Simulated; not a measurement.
# S2Er2Se, a composed functional: a self-consistent calculation at fixed positions

Program: an electronic-structure code (development build), plane waves with its own PAW datasets. The cell is a known structure type with other elements put in, then strained and with its atoms displaced. It was generated, and needn't be a real material.

## Input

Lengths are in Å, energies in eV and positions fractional. Keys for the starting density, mixing and convergence are left out.

```yaml
crystal:
  lattice:
    - [4.215233, 0.023885, 0.020918]
    - [-2.086932, 3.583358, 0.025499]
    - [0.037196, 0.073832, 7.471225]
  atoms:
    - { symbol: S, position: [0.381111, 0.691392, 0.665962] }
    - { symbol: S, position: [0.60703, 0.283335, 0.359438] }
    - { symbol: Er, position: [0.287142, 0.668443, 0.292521] }
    - { symbol: Er, position: [0.647589, 0.314937, 0.746178] }
    - { symbol: Se, position: [0.951451, 0.063073, 0.004154] }
kpoints:
  mp_grid: { grid: [5, 5, 3], shift: [0.0, 0.0, 0.0] }
magnetization:
  spin_polarized: false
scf:
  occupations: { method: fermi_dirac }
  lower_state_search: standard
hamiltonian:
  pseudopotentials: { kind: paw }
  xc: { exchange: r2scan, correlation: pbesol }
basis:
  ecutwfc: 500
```

## Result

- Free energy: -31525.7496 eV per cell, -6305.1499 eV per atom (its zero depends on the PAW datasets)
- Energy extrapolated to zero smearing: -31525.4078 eV per cell
- Valence electrons: 72
- k-points at the start of the run: 38
- Spin: not polarised

Electrons near each atom are the smooth valence density's integral over a sphere (radii in Å: S 1.32, Er 1.40, Se 1.40). The spheres may overlap, only waves up to 11 Å⁻¹ are summed, and the values aren't ionic charges.

| Atom | Electrons |
|---|---|
| S 1 | 5.69 |
| S 2 | 5.71 |
| Er 3 | 20.13 |
| Er 4 | 20.13 |
| Se 5 | 15.07 |

Long-wave Fourier components of the smooth valence density, as its integral over the cell times exp(-iG·r), in electrons:

| h k l | d, Å | Re | Im |
|---|---|---|---|
| 0 0 1 | 7.470 | 3.13 | 0.81 |
| 0 0 2 | 3.735 | -20.5 | 7.32 |
| 1 0 0 | 3.654 | -7.23 | 0.70 |
| 1 -1 0 | 3.618 | -13.4 | 4.97 |
| 0 1 0 | 3.595 | -5.00 | -5.63 |
| 1 0 1 | 3.307 | -8.18 | 0.81 |
| 0 1 1 | 3.264 | 35.5 | -6.73 |
| 1 0 -1 | 3.259 | 37.9 | 13.0 |
| 1 -1 -1 | 3.258 | -5.29 | 2.26 |
| 1 -1 1 | 3.254 | 32.1 | 8.41 |
| 0 1 -1 | 3.214 | -8.04 | -7.54 |
| 1 0 2 | 2.636 | 25.9 | 2.01 |
| 0 1 2 | 2.616 | 17.3 | -5.41 |
| 1 -1 -2 | 2.601 | 24.2 | 14.8 |

This state isn't known to be the ground state.
